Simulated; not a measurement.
# OCH4, r2SCAN: a self-consistent calculation at fixed positions

Program: an electronic-structure code (development build), plane waves with its own PAW datasets. The system is an isolated atom, molecule or cluster in a periodic box.

## Input

Lengths are in Å, energies in eV and positions fractional. Keys for the starting density, mixing and convergence are left out.

```yaml
crystal:
  lattice:
    - [11.050639, 0.0, 0.0]
    - [0.0, 11.145275, 0.0]
    - [0.0, 0.0, 12.149742]
  atoms:
    - { symbol: O, position: [0.443976618, 0.541329989, 0.442072268] }
    - { symbol: C, position: [0.475622768, 0.499282927, 0.550723968] }
    - { symbol: H, position: [0.478100829, 0.478134203, 0.389589055] }
    - { symbol: H, position: [0.46498984, 0.575299254, 0.610410945] }
    - { symbol: H, position: [0.428337818, 0.424700746, 0.576733592] }
    - { symbol: H, position: [0.571662182, 0.478708318, 0.547393689] }
kpoints:
  mp_grid: { grid: [1, 1, 1], shift: [0.0, 0.0, 0.0] }
magnetization:
  spin_polarized: false
scf:
  occupations: { method: fixed }
  lower_state_search: "off"
hamiltonian:
  pseudopotentials: { kind: paw }
  xc: r2scan
basis:
  ecutwfc: 500
```

## Result

- Free energy: -883.6421 eV per cell, -147.2737 eV per atom (its zero depends on the PAW datasets)
- Valence electrons: 14
- k-points at the start of the run: 1
- Spin: not polarised

Electrons near each atom are the smooth valence density's integral over a sphere (radii in Å: O 0.95, C 1.06, H 0.66). The spheres may overlap, only waves up to 11 Å⁻¹ are summed, and the values aren't ionic charges.

| Atom | Electrons |
|---|---|
| O 1 | 5.90 |
| C 2 | 4.74 |
| H 3 | 0.93 |
| H 4 | 0.85 |
| H 5 | 0.97 |
| H 6 | 0.90 |

Long-wave Fourier components of the smooth valence density, as its integral over the cell times exp(-iG·r), in electrons:

| h k l | d, Å | Re | Im |
|---|---|---|---|
| 0 0 1 | 12.150 | -12.5 | -0.19 |
| 0 1 0 | 11.145 | -13.1 | 1.38 |
| 1 0 0 | 11.051 | -12.9 | -3.03 |
| 0 1 1 | 8.213 | 12.2 | -1.00 |
| 0 1 -1 | 8.213 | 11.2 | -1.44 |
| 1 0 1 | 8.175 | 11.0 | 2.84 |
| 1 0 -1 | 8.175 | 12.0 | 2.55 |
| 1 1 0 | 7.847 | 12.6 | 1.53 |
| 1 -1 0 | 7.847 | 11.6 | 4.11 |
| 1 1 1 | 6.592 | -11.2 | -1.74 |
| 1 1 -1 | 6.592 | -11.3 | -1.00 |
| 1 -1 1 | 6.592 | -9.47 | -3.63 |
| 1 -1 -1 | 6.592 | -11.3 | -3.65 |
| 0 0 2 | 6.075 | 8.63 | 0.46 |

This state isn't known to be the ground state.
